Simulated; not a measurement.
# Li2Cd4, PBE: a self-consistent calculation at fixed positions

Program: an electronic-structure code (development build), plane waves with its own PAW datasets. The cell is a known structure type with other elements put in, at an estimated volume. It was generated, and needn't be a real material.

## Input

Lengths are in Å, energies in eV and positions fractional. Keys for the starting density, mixing and convergence are left out.

```yaml
crystal:
  lattice:
    - [-2.297638, 3.684196, 3.831079]
    - [4.595276, 0.0, 0.0]
    - [2.297638, 3.684196, -3.831079]
  atoms:
    - { symbol: Li, position: [0.782, 0.532, 0.718] }
    - { symbol: Li, position: [0.218, 0.468, 0.282] }
    - { symbol: Cd, position: [0.22, 0.166, 0.888] }
    - { symbol: Cd, position: [0.612, 0.166, 0.28] }
    - { symbol: Cd, position: [0.78, 0.834, 0.112] }
    - { symbol: Cd, position: [0.388, 0.834, 0.72] }
kpoints:
  mp_grid: { grid: [4, 5, 4], shift: [0.5, 0.5, 0.5] }
magnetization:
  spin_polarized: false
scf:
  occupations: { method: methfessel_paxton, width: 0.2881 }
  lower_state_search: "off"
hamiltonian:
  pseudopotentials: { kind: paw }
  xc: pbe
basis:
  ecutwfc: 420
```

## Result

- Free energy: -33427.1359 eV per cell, -5571.1893 eV per atom (its zero depends on the PAW datasets)
- Energy extrapolated to zero smearing: -33427.1298 eV per cell
- Valence electrons: 86
- k-points at the start of the run: 26
- Spin: not polarised

Electrons near each atom are the smooth valence density's integral over a sphere (radii in Å: Li 1.40, Cd 1.40). The spheres may overlap, only waves up to 11 Å⁻¹ are summed, and the values aren't ionic charges.

| Atom | Electrons |
|---|---|
| Li 1 | 2.47 |
| Li 2 | 2.47 |
| Cd 3 | 18.89 |
| Cd 4 | 18.89 |
| Cd 5 | 18.89 |
| Cd 6 | 18.89 |

Long-wave Fourier components of the smooth valence density, as its integral over the cell times exp(-iG·r), in electrons:

| h k l | d, Å | Re | Im |
|---|---|---|---|
| 0 0 1 | 5.311 | 19.0 | 0.00 |
| 1 0 0 | 5.311 | -19.0 | 0.00 |
| 0 1 0 | 3.941 | 27.4 | 0.00 |
| 1 -1 -1 | 3.941 | 27.4 | 0.00 |
| 1 0 -1 | 3.831 | -26.6 | 0.00 |
| 1 0 1 | 3.684 | 43.2 | 0.00 |
| 0 1 -1 | 2.733 | 15.8 | 0.00 |
| 1 1 0 | 2.733 | -15.8 | 0.00 |
| 1 -1 -2 | 2.733 | 15.8 | 0.00 |
| 2 -1 -1 | 2.733 | -15.8 | 0.00 |
| 0 1 2 | 2.691 | 22.7 | 0.00 |
| 1 1 1 | 2.691 | 22.8 | 0.00 |
| 1 -1 1 | 2.691 | 22.8 | 0.00 |
| 2 -1 0 | 2.691 | 22.7 | 0.00 |

This state isn't known to be the ground state.
